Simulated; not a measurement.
# Ti2CCl2, BLYP: a self-consistent calculation at fixed positions

Program: an electronic-structure code (development build), plane waves with its own PAW datasets. The cell is a crystal's, with a point defect. It was generated, and needn't be a real material.

## Input

Lengths are in Å, energies in eV and positions fractional. Keys for the starting density, mixing and convergence are left out.

```yaml
crystal:
  lattice:
    - [3.881254, -7.7e-05, -0.000137]
    - [-6.6e-05, 3.299291, 0.001645]
    - [-0.000291, 0.004091, 8.307338]
  atoms:
    - { symbol: Ti, position: [0.001442, 0.515751, 0.080964] }
    - { symbol: Ti, position: [0.483609, 0.990364, 0.920378] }
    - { symbol: C, position: [0.494457, 0.455938, 0.07116] }
    - { symbol: Cl, position: [0.981326, 0.975528, 0.327472] }
    - { symbol: Cl, position: [0.503832, 0.510804, 0.664788] }
kpoints:
  mp_grid: { grid: [5, 6, 2], shift: [0.0, 0.5, 0.0] }
magnetization:
  spin_polarized: false
scf:
  occupations: { method: fermi_dirac }
  lower_state_search: "off"
hamiltonian:
  pseudopotentials: { kind: paw }
  xc: blyp
basis:
  ecutwfc: 420
```

## Result

- Free energy: -7435.6029 eV per cell, -1487.1206 eV per atom (its zero depends on the PAW datasets)
- Energy extrapolated to zero smearing: -7435.5715 eV per cell
- Valence electrons: 42
- k-points at the start of the run: 30
- Spin: not polarised

Electrons near each atom are the smooth valence density's integral over a sphere (radii in Å: Ti 1.40, C 1.06, Cl 1.28). The spheres may overlap, only waves up to 11 Å⁻¹ are summed, and the values aren't ionic charges.

| Atom | Electrons |
|---|---|
| Ti 1 | 11.28 |
| Ti 2 | 11.03 |
| C 3 | 3.99 |
| Cl 4 | 6.13 |
| Cl 5 | 6.13 |

Long-wave Fourier components of the smooth valence density, as its integral over the cell times exp(-iG·r), in electrons:

| h k l | d, Å | Re | Im |
|---|---|---|---|
| 0 0 1 | 8.307 | 16.3 | -1.93 |
| 0 0 2 | 4.154 | 6.46 | -2.87 |
| 1 0 0 | 3.881 | -3.12 | -0.43 |
| 1 0 -1 | 3.517 | -3.05 | 12.7 |
| 1 0 1 | 3.516 | -1.74 | -15.1 |
| 0 1 0 | 3.299 | -2.56 | 1.38 |
| 0 1 1 | 3.067 | -1.82 | 1.77 |
| 0 1 -1 | 3.065 | -2.06 | -1.76 |
| 1 0 -2 | 2.836 | -2.00 | 3.82 |
| 1 0 2 | 2.836 | -1.53 | -5.34 |
| 0 0 3 | 2.769 | 7.89 | -1.83 |
| 0 1 2 | 2.585 | -1.71 | 16.7 |
| 0 1 -2 | 2.582 | -0.87 | -17.1 |
| 1 -1 0 | 2.514 | -5.26 | -1.27 |

This state isn't known to be the ground state.
